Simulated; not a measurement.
# KRh2H2, PBE with spin-orbit coupling: a self-consistent calculation at fixed positions

Program: an electronic-structure code (development build), plane waves with its own PAW datasets. The cell is a known structure type with other elements put in, then strained and with its atoms displaced. It was generated, and needn't be a real material.

## Input

Lengths are in Å, energies in eV and positions fractional. Keys for the starting density, mixing and convergence are left out.

```yaml
crystal:
  lattice:
    - [0.043626, 3.583165, -0.009855]
    - [3.510133, 0.043626, 0.063869]
    - [1.670107, 1.82987, -5.883341]
  atoms:
    - { symbol: K, position: [0.981674, 0.003327, 0.002822] }
    - { symbol: Rh, position: [0.782729, 0.236459, 0.497678] }
    - { symbol: Rh, position: [0.241008, 0.782034, 0.490243] }
    - { symbol: H, position: [0.390054, 0.360247, 0.268765] }
    - { symbol: H, position: [0.646448, 0.63775, 0.715393] }
kpoints:
  mp_grid: { grid: [5, 5, 3], shift: [0.5, 0.0, 0.0] }
magnetization:
  noncollinear: true
  spin_orbit: true
scf:
  occupations: { method: fermi_dirac }
hamiltonian:
  pseudopotentials: { kind: paw_fr }
  xc: pbe
basis:
  ecutwfc: 420
```

## Result

- Free energy: -14376.9554 eV per cell, -2875.3911 eV per atom (its zero depends on the PAW datasets)
- Energy extrapolated to zero smearing: -14376.8802 eV per cell
- Valence electrons: 45
- k-points at the start of the run: 38
- Spin: spinor wavefunctions, with every site's spin moment under 0.01 μB

Electrons near each atom are the smooth valence density's integral over a sphere (radii in Å: K 1.40, Rh 1.40, H 0.66). The spheres may overlap, only waves up to 11 Å⁻¹ are summed, and the values aren't ionic charges.

| Atom | Electrons |
|---|---|
| K 1 | 7.88 |
| Rh 2 | 16.38 |
| Rh 3 | 16.38 |
| H 4 | 0.56 |
| H 5 | 0.56 |

Long-wave Fourier components of the smooth valence density, as its integral over the cell times exp(-iG·r), in electrons:

| h k l | d, Å | Re | Im |
|---|---|---|---|
| 0 0 1 | 5.907 | -22.8 | -1.29 |
| 1 0 1 | 3.434 | 1.11 | 0.74 |
| 1 0 0 | 3.422 | 7.70 | 0.53 |
| 0 1 0 | 3.396 | 8.07 | -0.32 |
| 0 1 1 | 3.330 | 1.84 | -0.21 |
| 0 0 2 | 2.954 | 24.4 | 1.29 |
| 0 1 -1 | 2.668 | 2.27 | 0.24 |
| 1 0 2 | 2.658 | 8.89 | 0.35 |
| 1 0 -1 | 2.642 | 3.26 | 0.66 |
| 0 1 2 | 2.573 | 7.05 | -0.10 |
| 1 1 1 | 2.538 | -12.8 | 1.99 |
| 1 -1 0 | 2.476 | -12.0 | 0.70 |
| 1 1 0 | 2.350 | 20.2 | -1.83 |
| 1 1 2 | 2.313 | 19.9 | -0.70 |

This state isn't known to be the ground state.
